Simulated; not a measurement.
# La2Si4Al2, a composed functional: a self-consistent calculation at fixed positions

Program: an electronic-structure code (development build), plane waves with its own PAW datasets. The cell is a known structure type with other elements put in, at an estimated volume, with no exact symmetry. It was generated, and needn't be a real material.

## Input

Lengths are in Å, energies in eV and positions fractional. Keys for the starting density, mixing and convergence are left out.

```yaml
crystal:
  lattice:
    - [2.12450662, 3.69035418, -0.01791112]
    - [-2.1158887, 3.68537848, -0.03258135]
    - [0.03998822, -0.0794597, 11.57104066]
  atoms:
    - { symbol: La, position: [0.956553, 0.04624, 0.187315] }
    - { symbol: La, position: [0.020755, 0.004133, 0.814605] }
    - { symbol: Si, position: [0.326401, 0.345232, 0.986218] }
    - { symbol: Si, position: [0.657203, 0.694551, 0.00717] }
    - { symbol: Si, position: [0.318604, 0.351863, 0.350565] }
    - { symbol: Si, position: [0.68359, 0.645582, 0.626573] }
    - { symbol: Al, position: [0.341378, 0.354383, 0.588175] }
    - { symbol: Al, position: [0.694174, 0.643402, 0.414783] }
kpoints:
  mp_grid: { grid: [5, 5, 2], shift: [0.5, 0.5, 0.0] }
magnetization:
  spin_polarized: false
scf:
  occupations: { method: methfessel_paxton, width: 0.0367 }
  lower_state_search: "off"
hamiltonian:
  pseudopotentials: { kind: paw }
  xc: { exchange: { rpw86: 0.73, pbe: 0.27 }, correlation: pbe }
basis:
  ecutwfc: 420
```

## Result

- Free energy: -16255.1978 eV per cell, -2031.8997 eV per atom (its zero depends on the PAW datasets)
- Energy extrapolated to zero smearing: -16255.1978 eV per cell
- Valence electrons: 44
- k-points at the start of the run: 26
- Spin: not polarised

Electrons near each atom are the smooth valence density's integral over a sphere (radii in Å: La 1.40, Si 1.40, Al 1.40). The spheres may overlap, only waves up to 11 Å⁻¹ are summed, and the values aren't ionic charges.

| Atom | Electrons |
|---|---|
| La 1 | 8.22 |
| La 2 | 8.21 |
| Si 3 | 3.42 |
| Si 4 | 3.41 |
| Si 5 | 3.44 |
| Si 6 | 3.52 |
| Al 7 | 2.13 |
| Al 8 | 2.15 |

Long-wave Fourier components of the smooth valence density, as the integral over the cell of the density times exp(-iG·r), in electrons:

| h k l | d, Å | Re | Im |
|---|---|---|---|
| 0 0 1 | 11.570 | 5.89 | -0.21 |
| 0 0 2 | 5.785 | -4.65 | 0.21 |
| 0 0 3 | 3.857 | -3.62 | 1.16 |
| 1 1 0 | 3.688 | 6.23 | -0.73 |
| 1 0 0 | 3.680 | 6.36 | 0.77 |
| 0 1 0 | 3.672 | 5.53 | -1.51 |
| 1 1 -1 | 3.527 | 1.99 | -0.15 |
| 0 1 -1 | 3.513 | 7.00 | -0.74 |
| 1 0 -1 | 3.508 | 3.16 | -0.14 |
| 1 0 1 | 3.506 | 4.31 | -0.01 |
| 1 1 1 | 3.500 | 5.72 | -0.05 |
| 0 1 1 | 3.487 | 2.28 | -0.39 |
| 1 1 -2 | 3.129 | -6.12 | 0.34 |
| 0 1 -2 | 3.119 | -7.60 | 1.24 |

This state isn't known to be the ground state.
